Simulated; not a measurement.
# Hg8O8, PBE: a self-consistent calculation at fixed positions

Program: an electronic-structure code (development build), plane waves with its own PAW datasets. The cell is a slab in vacuum. It was generated, and needn't be a real material.

## Input

Lengths are in Å, energies in eV and positions fractional. Keys for the starting density, mixing and convergence are left out.

```yaml
crystal:
  lattice:
    - [6.648032, 0.0, 0.0]
    - [0.086079, -3.428554, 0.0]
    - [0.0, 0.0, 23.119723]
  atoms:
    - { symbol: Hg, position: [0.105829, 0.281626, 0.056821] }
    - { symbol: Hg, position: [0.110853, 0.220508, 0.303582] }
    - { symbol: Hg, position: [0.38327, 0.713318, 0.179088] }
    - { symbol: Hg, position: [0.399038, 0.801558, 0.428895] }
    - { symbol: Hg, position: [0.594784, 0.346564, 0.058732] }
    - { symbol: Hg, position: [0.623995, 0.251599, 0.296301] }
    - { symbol: Hg, position: [0.911546, 0.700158, 0.179187] }
    - { symbol: Hg, position: [0.891638, 0.818338, 0.420401] }
    - { symbol: O, position: [0.374129, 0.566092, 0.067899] }
    - { symbol: O, position: [0.382789, 0.628568, 0.292978] }
    - { symbol: O, position: [0.117491, 0.099088, 0.1758] }
    - { symbol: O, position: [0.179323, 0.051119, 0.415206] }
    - { symbol: O, position: [0.817475, 0.947608, 0.060713] }
    - { symbol: O, position: [0.904032, 0.94774, 0.301351] }
    - { symbol: O, position: [0.650292, 0.424882, 0.180142] }
    - { symbol: O, position: [0.675516, 0.360268, 0.41834] }
kpoints:
  mp_grid: { grid: [3, 5, 1], shift: [0.5, 0.0, 0.0] }
magnetization:
  spin_polarized: false
scf:
  occupations: { method: fermi_dirac }
  lower_state_search: "off"
hamiltonian:
  pseudopotentials: { kind: paw }
  xc: pbe
basis:
  ecutwfc: 420
```

## Result

- Free energy: -115024.1391 eV per cell, -7189.0087 eV per atom (its zero depends on the PAW datasets)
- Energy extrapolated to zero smearing: -115024.1333 eV per cell
- Valence electrons: 208
- k-points at the start of the run: 8
- Spin: not polarised

Electrons near each atom are the smooth valence density's integral over a sphere (radii in Å: Hg 1.40, O 0.95). The spheres may overlap, only waves up to 11 Å⁻¹ are summed, and the values aren't ionic charges.

| Atom | Electrons |
|---|---|
| Hg 1 | 18.50 |
| Hg 2 | 19.25 |
| Hg 3 | 18.62 |
| Hg 4 | 19.13 |
| Hg 5 | 19.59 |
| Hg 6 | 18.62 |
| Hg 7 | 18.83 |
| Hg 8 | 18.58 |
| O 9 | 5.97 |
| O 10 | 5.52 |
| O 11 | 5.60 |
| O 12 | 5.85 |
| O 13 | 5.54 |
| O 14 | 5.89 |
| O 15 | 5.63 |
| O 16 | 5.49 |

Long-wave Fourier components of the smooth valence density, as its integral over the cell times exp(-iG·r), in electrons:

| h k l | d, Å | Re | Im |
|---|---|---|---|
| 0 0 1 | 23.120 | 9.01 | -138 |
| 0 0 2 | 11.560 | -7.13 | -2.72 |
| 0 0 3 | 7.707 | 7.11 | -51.3 |
| 1 0 0 | 6.646 | 1.20 | -0.42 |
| 1 0 1 | 6.387 | -1.30 | -3.56 |
| 1 0 -1 | 6.387 | -0.89 | 1.98 |
| 0 0 4 | 5.780 | -7.86 | -1.48 |
| 1 0 2 | 5.762 | -6.67 | 2.34 |
| 1 0 -2 | 5.762 | -2.43 | -2.46 |
| 1 0 3 | 5.033 | 2.08 | 4.79 |
| 1 0 -3 | 5.033 | 2.20 | 0.93 |
| 0 0 5 | 4.624 | 10.9 | -43.0 |
| 1 0 4 | 4.361 | -3.00 | 1.34 |
| 1 0 -4 | 4.361 | -6.22 | -0.44 |

This state isn't known to be the ground state.
